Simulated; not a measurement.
# O6Ge2Cu2, r2SCAN: a self-consistent calculation at fixed positions

Program: an electronic-structure code (development build), plane waves with its own PAW datasets. The cell is strained, with displaced atoms. It was generated, and needn't be a real material.

## Input

Lengths are in Å, energies in eV and positions fractional. Keys for the starting density, mixing and convergence are left out.

```yaml
crystal:
  lattice:
    - [4.898027, -0.054322, -0.062383]
    - [-0.096196, 8.548229, -0.037517]
    - [-0.038079, -0.012932, 3.0275]
  atoms:
    - { symbol: O, position: [0.809371, 0.150771, 0.467479] }
    - { symbol: O, position: [0.206879, 0.663051, 0.497949] }
    - { symbol: O, position: [0.327183, 0.985077, 0.959325] }
    - { symbol: O, position: [0.717645, 0.466992, 0.998378] }
    - { symbol: Ge, position: [0.096386, 0.008047, 0.521781] }
    - { symbol: Ge, position: [0.94415, 0.514782, 0.464432] }
    - { symbol: Cu, position: [0.525016, 0.257429, 0.009719] }
    - { symbol: Cu, position: [0.493352, 0.76839, 0.991035] }
    - { symbol: O, position: [0.804994, 0.816963, 0.485711] }
    - { symbol: O, position: [0.142449, 0.354952, 0.44645] }
kpoints:
  mp_grid: { grid: [4, 2, 6], shift: [0.5, 0.5, 0.5] }
magnetization:
  spin_polarized: false
scf:
  occupations: { method: fermi_dirac }
  lower_state_search: "off"
hamiltonian:
  pseudopotentials: { kind: paw }
  xc: r2scan
basis:
  ecutwfc: 500
```

## Result

- Free energy: -25270.1045 eV per cell, -2527.0105 eV per atom (its zero depends on the PAW datasets)
- Energy extrapolated to zero smearing: -25269.9687 eV per cell
- Valence electrons: 102
- k-points at the start of the run: 24
- Spin: not polarised

Electrons near each atom are the smooth valence density's integral over a sphere (radii in Å: O 0.95, Ge 1.40, Cu 1.40). The spheres may overlap, only waves up to 11 Å⁻¹ are summed, and the values aren't ionic charges.

| Atom | Electrons |
|---|---|
| O 1 | 5.53 |
| O 2 | 5.61 |
| O 3 | 5.72 |
| O 4 | 5.71 |
| Ge 5 | 13.53 |
| Ge 6 | 14.41 |
| Cu 7 | 18.12 |
| Cu 8 | 18.27 |
| O 9 | 5.49 |
| O 10 | 5.66 |

Long-wave Fourier components of the smooth valence density, as the integral over the cell of the density times exp(-iG·r), in electrons:

| h k l | d, Å | Re | Im |
|---|---|---|---|
| 0 1 0 | 8.546 | 0.50 | 0.73 |
| 1 0 0 | 4.896 | -7.93 | 0.57 |
| 1 -1 0 | 4.290 | -9.28 | -8.69 |
| 0 2 0 | 4.273 | -9.28 | 4.61 |
| 1 1 0 | 4.208 | -0.08 | -10.6 |
| 1 -2 0 | 3.256 | 41.1 | 1.61 |
| 1 2 0 | 3.184 | 39.4 | -11.8 |
| 0 0 1 | 3.027 | 1.74 | -2.54 |
| 0 1 -1 | 2.861 | 4.20 | -6.65 |
| 0 3 0 | 2.849 | -1.86 | -3.49 |
| 0 1 1 | 2.845 | -1.66 | 2.78 |
| 1 0 -1 | 2.604 | -53.3 | 6.09 |
| 1 0 1 | 2.546 | -47.9 | 0.99 |
| 1 -1 -1 | 2.494 | -5.22 | -9.16 |

This state isn't known to be the ground state.
